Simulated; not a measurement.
# Mn2S4Cs4, a composed functional: a self-consistent calculation at fixed positions

Program: an electronic-structure code (development build), plane waves with its own PAW datasets. The cell is strained, with displaced atoms. It was generated, and needn't be a real material.

## Input

Lengths are in Å, energies in eV and positions fractional. Keys for the starting density, mixing and convergence are left out.

```yaml
crystal:
  lattice:
    - [0.004202, 0.022735, 6.572037]
    - [7.72528, -0.016171, 0.004972]
    - [3.845857, 6.975616, -3.259108]
  atoms:
    - { symbol: Mn, position: [0.24133, 0.97652, 0.030513] }
    - { symbol: Mn, position: [0.736044, 0.969307, 0.001382] }
    - { symbol: S, position: [0.924266, 0.302135, 0.806949] }
    - { symbol: S, position: [0.087916, 0.715535, 0.189432] }
    - { symbol: S, position: [0.599989, 0.11477, 0.181548] }
    - { symbol: S, position: [0.400846, 0.90584, 0.821939] }
    - { symbol: Cs, position: [0.152227, 0.208327, 0.302859] }
    - { symbol: Cs, position: [0.856293, 0.800697, 0.688074] }
    - { symbol: Cs, position: [0.335061, 0.481017, 0.707411] }
    - { symbol: Cs, position: [0.613616, 0.552826, 0.286241] }
kpoints:
  mp_grid: { grid: [3, 3, 3], shift: [0.5, 0.5, 0.0] }
magnetization:
  spin_polarized: false
scf:
  occupations: { method: methfessel_paxton, width: 0.0128 }
  lower_state_search: "off"
hamiltonian:
  pseudopotentials: { kind: paw }
  xc:
    exchange: { pbe: { weight: 1.0, kappa: 0.976, mu: 0.1722 } }
    correlation: pbesol
basis:
  ecutwfc: 420
```

## Result

- Free energy: -33912.3269 eV per cell, -3391.2327 eV per atom (its zero depends on the PAW datasets)
- Energy extrapolated to zero smearing: -33912.3270 eV per cell
- Valence electrons: 90
- k-points at the start of the run: 14
- Spin: not polarised

Electrons near each atom are the smooth valence density's integral over a sphere (radii in Å: Mn 1.40, S 1.32, Cs 1.40). The spheres may overlap, only waves up to 11 Å⁻¹ are summed, and the values aren't ionic charges.

| Atom | Electrons |
|---|---|
| Mn 1 | 14.07 |
| Mn 2 | 14.07 |
| S 3 | 5.15 |
| S 4 | 5.27 |
| S 5 | 5.16 |
| S 6 | 5.24 |
| Cs 7 | 6.69 |
| Cs 8 | 6.69 |
| Cs 9 | 6.70 |
| Cs 10 | 6.71 |

Long-wave Fourier components of the smooth valence density, as its integral over the cell times exp(-iG·r), in electrons:

| h k l | d, Å | Re | Im |
|---|---|---|---|
| 0 0 1 | 6.995 | 27.5 | -2.92 |
| 0 1 0 | 6.775 | 23.1 | 5.50 |
| 0 1 1 | 6.751 | 26.0 | 1.09 |
| 1 0 0 | 5.964 | -0.30 | -1.80 |
| 1 0 -1 | 5.932 | 0.36 | -1.69 |
| 1 1 0 | 5.009 | -3.06 | 0.34 |
| 1 -1 -1 | 5.002 | -0.58 | 1.11 |
| 1 -1 0 | 4.085 | 2.86 | 1.49 |
| 1 1 1 | 4.077 | -3.76 | -2.11 |
| 1 1 -1 | 4.067 | 3.15 | 0.96 |
| 1 -1 -2 | 4.054 | 3.94 | -1.03 |
| 0 1 -1 | 4.000 | 29.6 | 6.18 |
| 0 1 2 | 3.985 | 33.0 | -0.59 |
| 0 2 1 | 3.863 | 3.22 | 8.18 |

This state isn't known to be the ground state.
